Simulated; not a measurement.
# Mg2TlLi2SnCe, r2SCAN: a self-consistent calculation at fixed positions

Program: an electronic-structure code (development build), plane waves with its own PAW datasets. The cell is a stack of two films. It was generated, and needn't be a real material.

## Input

Lengths are in Å, energies in eV and positions fractional. Keys for the starting density, mixing and convergence are left out.

```yaml
crystal:
  lattice:
    - [4.840944, 0.010518, 0.030405]
    - [-0.010518, -4.863574, -0.043299]
    - [0.048137, 0.068551, 7.744126]
  atoms:
    - { symbol: Mg, position: [0.230144, 0.615949, 0.127347] }
    - { symbol: Mg, position: [0.70291, 0.021093, 0.107957] }
    - { symbol: Tl, position: [0.798996, 0.593666, 0.315952] }
    - { symbol: Li, position: [0.238311, 0.077664, 0.332915] }
    - { symbol: Sn, position: [0.507867, 0.955761, 0.81426] }
    - { symbol: Li, position: [0.03821, 0.988759, 0.59296] }
    - { symbol: Ce, position: [0.064333, 0.469548, 0.813031] }
kpoints:
  mp_grid: { grid: [4, 4, 3], shift: [0.0, 0.0, 0.5] }
magnetization:
  spin_polarized: false
scf:
  occupations: { method: gaussian, width: 0.0605 }
  lower_state_search: standard
hamiltonian:
  pseudopotentials: { kind: paw }
  xc: r2scan
basis:
  ecutwfc: 500
```

## Result

- Free energy: -28347.9244 eV per cell, -4049.7035 eV per atom (its zero depends on the PAW datasets)
- Energy extrapolated to zero smearing: -28347.9125 eV per cell
- Valence electrons: 65
- k-points at the start of the run: 26
- Spin: not polarised

Electrons near each atom are the smooth valence density's integral over a sphere (radii in Å: Mg 1.40, Tl 1.40, Li 1.40, Sn 1.40, Ce 1.40). The spheres may overlap, only waves up to 11 Å⁻¹ are summed, and the values aren't ionic charges.

| Atom | Electrons |
|---|---|
| Mg 1 | 9.13 |
| Mg 2 | 9.03 |
| Tl 3 | 11.40 |
| Li 4 | 2.53 |
| Sn 5 | 12.38 |
| Li 6 | 2.63 |
| Ce 7 | 9.32 |

Long-wave Fourier components of the smooth valence density, as its integral over the cell times exp(-iG·r), in electrons:

| h k l | d, Å | Re | Im |
|---|---|---|---|
| 0 0 1 | 7.743 | 14.4 | -2.97 |
| 0 1 0 | 4.863 | 1.00 | 10.8 |
| 1 0 0 | 4.841 | 0.15 | 3.83 |
| 0 1 -1 | 4.151 | -1.82 | -6.95 |
| 1 0 1 | 4.128 | 1.95 | -7.04 |
| 0 1 1 | 4.086 | 9.07 | 10.6 |
| 1 0 -1 | 4.082 | -13.1 | 1.98 |
| 0 0 2 | 3.871 | -16.0 | 2.63 |
| 1 -1 0 | 3.438 | -16.9 | 7.93 |
| 1 1 0 | 3.424 | -16.2 | 5.63 |
| 1 -1 1 | 3.167 | -18.6 | 7.54 |
| 1 1 -1 | 3.135 | -6.20 | 19.5 |
| 1 1 1 | 3.127 | 2.04 | 4.98 |
| 1 -1 -1 | 3.118 | -8.68 | 21.4 |

This state isn't known to be the ground state.
